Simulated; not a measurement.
# Yb2Au2Sb2, PBE: a self-consistent calculation at fixed positions

Program: an electronic-structure code (development build), plane waves with its own PAW datasets. The cell is strained, with displaced atoms. It was generated, and needn't be a real material.

## Input

Lengths are in Å, energies in eV and positions fractional. Keys for the starting density, mixing and convergence are left out.

```yaml
crystal:
  lattice:
    - [4.259339, -0.119378, 0.051684]
    - [-2.233054, 3.882924, -0.019914]
    - [0.092815, 0.012293, 7.889811]
  atoms:
    - { symbol: Yb, position: [0.989551, 0.982707, 0.237709] }
    - { symbol: Yb, position: [0.987949, 0.002425, 0.750407] }
    - { symbol: Au, position: [0.359185, 0.687167, 0.037881] }
    - { symbol: Au, position: [0.681195, 0.31462, 0.556928] }
    - { symbol: Sb, position: [0.338356, 0.660393, 0.478348] }
    - { symbol: Sb, position: [0.683727, 0.363086, 0.987109] }
kpoints:
  mp_grid: { grid: [5, 5, 3], shift: [0.5, 0.0, 0.5] }
magnetization:
  spin_polarized: false
scf:
  occupations: { method: fermi_dirac }
  lower_state_search: "off"
hamiltonian:
  pseudopotentials: { kind: paw }
  xc: pbe
basis:
  ecutwfc: 420
```

## Result

- Free energy: -66860.5778 eV per cell, -11143.4296 eV per atom (its zero depends on the PAW datasets)
- Energy extrapolated to zero smearing: -66860.4977 eV per cell
- Valence electrons: 116
- k-points at the start of the run: 38
- Spin: not polarised

Electrons near each atom are the smooth valence density's integral over a sphere (radii in Å: Yb 1.40, Au 1.40, Sb 1.40). The spheres may overlap, only waves up to 11 Å⁻¹ are summed, and the values aren't ionic charges.

| Atom | Electrons |
|---|---|
| Yb 1 | 22.17 |
| Yb 2 | 22.16 |
| Au 3 | 18.26 |
| Au 4 | 18.20 |
| Sb 5 | 13.49 |
| Sb 6 | 13.55 |

Long-wave Fourier components of the smooth valence density, as the integral over the cell of the density times exp(-iG·r), in electrons:

| h k l | d, Å | Re | Im |
|---|---|---|---|
| 0 0 1 | 7.888 | 2.47 | 1.34 |
| 0 0 2 | 3.944 | 6.82 | -14.0 |
| 0 1 0 | 3.819 | 13.6 | 2.74 |
| 1 -1 0 | 3.806 | 12.0 | 2.79 |
| 1 0 0 | 3.632 | 12.4 | 5.10 |
| 1 -1 1 | 3.454 | 9.42 | 1.11 |
| 0 1 1 | 3.443 | 11.2 | 7.08 |
| 0 1 -1 | 3.432 | -10.8 | 7.60 |
| 1 -1 -1 | 3.402 | -2.01 | 3.84 |
| 1 0 1 | 3.328 | -8.71 | -2.92 |
| 1 0 -1 | 3.271 | 8.02 | -3.81 |
| 1 -1 2 | 2.766 | -49.8 | 4.64 |
| 0 1 2 | 2.749 | -49.8 | 0.77 |
| 0 1 -2 | 2.738 | -44.6 | 0.19 |

This state isn't known to be the ground state.
